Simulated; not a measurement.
# Hg6Si2O6, LDA: a self-consistent calculation at fixed positions

Program: an electronic-structure code (development build), plane waves with its own PAW datasets. The cell is a crystal's, with a point defect. It was generated, and needn't be a real material.

## Input

Lengths are in Å, energies in eV and positions fractional. Keys for the starting density, mixing and convergence are left out.

```yaml
crystal:
  lattice:
    - [6.20563, 3.981352, -0.10692]
    - [6.121112, -3.851954, -0.023098]
    - [2.387508, 0.085173, -5.66388]
  atoms:
    - { symbol: Hg, position: [0.110988, 0.124736, 0.952611] }
    - { symbol: Hg, position: [0.889638, 0.882522, 0.044137] }
    - { symbol: Hg, position: [0.35948, 0.870757, 0.425561] }
    - { symbol: Hg, position: [0.117488, 0.648774, 0.585212] }
    - { symbol: Hg, position: [0.641403, 0.121074, 0.579513] }
    - { symbol: Hg, position: [0.883352, 0.352121, 0.426423] }
    - { symbol: Si, position: [0.63681, 0.651203, 0.90009] }
    - { symbol: Si, position: [0.347746, 0.351198, 0.098135] }
    - { symbol: O, position: [0.297042, 0.306081, 0.892203] }
    - { symbol: O, position: [0.713446, 0.689736, 0.093109] }
    - { symbol: O, position: [0.472421, 0.156461, 0.267291] }
    - { symbol: O, position: [0.862599, 0.518242, 0.725016] }
    - { symbol: O, position: [0.522541, 0.856346, 0.736154] }
    - { symbol: O, position: [0.151304, 0.481924, 0.253364] }
kpoints:
  mp_grid: { grid: [3, 3, 3], shift: [0.5, 0.5, 0.5] }
magnetization:
  spin_polarized: false
scf:
  occupations: { method: fermi_dirac }
  lower_state_search: "off"
hamiltonian:
  pseudopotentials: { kind: paw }
  xc: lda
total_charge: -1
basis:
  ecutwfc: 420
```

## Result

- Free energy: -85671.8600 eV per cell, -6119.4186 eV per atom (its zero depends on the PAW datasets)
- Energy extrapolated to zero smearing: -85671.8360 eV per cell
- Valence electrons: 165
- k-points at the start of the run: 14
- Spin: not polarised

Electrons near each atom are the smooth valence density's integral over a sphere (radii in Å: Hg 1.40, Si 1.40, O 0.95). The spheres may overlap, only waves up to 11 Å⁻¹ are summed, and the values aren't ionic charges.

| Atom | Electrons |
|---|---|
| Hg 1 | 18.57 |
| Hg 2 | 18.55 |
| Hg 3 | 18.52 |
| Hg 4 | 18.54 |
| Hg 5 | 18.53 |
| Hg 6 | 18.52 |
| Si 7 | 6.10 |
| Si 8 | 6.89 |
| O 9 | 5.76 |
| O 10 | 5.73 |
| O 11 | 5.74 |
| O 12 | 5.67 |
| O 13 | 5.76 |
| O 14 | 5.79 |

Long-wave Fourier components of the smooth valence density, as its integral over the cell times exp(-iG·r), in electrons:

| h k l | d, Å | Re | Im |
|---|---|---|---|
| 1 0 0 | 6.472 | 20.5 | -0.61 |
| 0 1 0 | 6.404 | 17.6 | -0.18 |
| 1 1 0 | 5.654 | -15.2 | 0.63 |
| 0 0 1 | 5.637 | -16.4 | 2.27 |
| 1 1 1 | 5.145 | -16.5 | 0.17 |
| 1 0 1 | 4.885 | 15.6 | 0.15 |
| 0 1 1 | 4.750 | 12.7 | 0.04 |
| 1 -1 0 | 3.915 | -25.7 | 1.18 |
| 0 1 -1 | 3.853 | 14.5 | -0.85 |
| 1 0 -1 | 3.813 | 16.7 | -0.94 |
| 2 1 1 | 3.558 | -0.28 | 1.51 |
| 1 2 1 | 3.483 | -1.58 | -2.46 |
| 2 1 0 | 3.411 | 1.47 | -0.55 |
| 1 2 0 | 3.381 | 0.95 | 1.59 |

This state isn't known to be the ground state.
